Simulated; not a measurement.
# Si8Li4Ca4, PBE: a self-consistent calculation at fixed positions

Program: an electronic-structure code (development build), plane waves with its own PAW datasets. The cell is strained, with displaced atoms. It was generated, and needn't be a real material.

## Input

Lengths are in Å, energies in eV and positions fractional. Keys for the starting density, mixing and convergence are left out.

```yaml
crystal:
  lattice:
    - [7.617177, -0.078427, 0.046127]
    - [-0.037346, 3.560619, -0.022474]
    - [0.061791, -0.063222, 10.568873]
  atoms:
    - { symbol: Si, position: [0.253256, 0.23352, 0.423756] }
    - { symbol: Si, position: [0.268465, 0.800098, 0.919247] }
    - { symbol: Si, position: [0.741954, 0.211451, 0.054955] }
    - { symbol: Si, position: [0.780011, 0.791227, 0.569422] }
    - { symbol: Li, position: [0.986209, 0.222326, 0.616927] }
    - { symbol: Li, position: [0.51118, 0.762967, 0.11968] }
    - { symbol: Li, position: [0.503586, 0.248562, 0.879402] }
    - { symbol: Li, position: [0.034039, 0.707384, 0.376582] }
    - { symbol: Si, position: [0.670877, 0.22545, 0.66856] }
    - { symbol: Si, position: [0.836701, 0.723672, 0.169751] }
    - { symbol: Si, position: [0.160626, 0.256373, 0.843328] }
    - { symbol: Si, position: [0.330325, 0.73293, 0.350654] }
    - { symbol: Ca, position: [0.128993, 0.263474, 0.133095] }
    - { symbol: Ca, position: [0.343672, 0.688267, 0.627807] }
    - { symbol: Ca, position: [0.642836, 0.289556, 0.361241] }
    - { symbol: Ca, position: [0.850912, 0.737509, 0.860334] }
kpoints:
  mp_grid: { grid: [3, 5, 2], shift: [0.0, 0.0, 0.0] }
magnetization:
  spin_polarized: false
scf:
  occupations: { method: fermi_dirac }
  lower_state_search: "off"
hamiltonian:
  pseudopotentials: { kind: paw }
  xc: pbe
basis:
  ecutwfc: 420
```

## Result

- Free energy: -13174.8593 eV per cell, -823.4287 eV per atom (its zero depends on the PAW datasets)
- Energy extrapolated to zero smearing: -13174.7827 eV per cell
- Valence electrons: 84
- k-points at the start of the run: 16
- Spin: not polarised

Electrons near each atom are the smooth valence density's integral over a sphere (radii in Å: Si 1.40, Li 1.40, Ca 1.40). The spheres may overlap, only waves up to 11 Å⁻¹ are summed, and the values aren't ionic charges.

| Atom | Electrons |
|---|---|
| Si 1 | 4.05 |
| Si 2 | 3.81 |
| Si 3 | 3.61 |
| Si 4 | 3.71 |
| Li 5 | 3.08 |
| Li 6 | 2.89 |
| Li 7 | 2.98 |
| Li 8 | 3.09 |
| Si 9 | 3.70 |
| Si 10 | 3.61 |
| Si 11 | 3.83 |
| Si 12 | 4.05 |
| Ca 13 | 8.56 |
| Ca 14 | 8.56 |
| Ca 15 | 8.56 |
| Ca 16 | 8.61 |

Long-wave Fourier components of the smooth valence density, as its integral over the cell times exp(-iG·r), in electrons:

| h k l | d, Å | Re | Im |
|---|---|---|---|
| 0 0 1 | 10.568 | -0.34 | 0.25 |
| 1 0 0 | 7.615 | 1.17 | 0.21 |
| 1 0 1 | 6.213 | 8.25 | 1.79 |
| 1 0 -1 | 6.144 | 8.89 | 1.40 |
| 0 0 2 | 5.284 | -1.16 | 1.00 |
| 1 0 2 | 4.365 | -8.45 | -3.11 |
| 1 0 -2 | 4.318 | 7.41 | 0.40 |
| 2 0 0 | 3.808 | -9.08 | -0.53 |
| 2 0 1 | 3.596 | -13.7 | -3.10 |
| 2 0 -1 | 3.569 | 16.7 | 0.87 |
| 0 1 0 | 3.560 | -3.71 | -0.41 |
| 0 0 3 | 3.523 | -0.25 | 0.53 |
| 0 1 -1 | 3.386 | 12.0 | -1.40 |
| 0 1 1 | 3.361 | -7.34 | 0.12 |

This state isn't known to be the ground state.
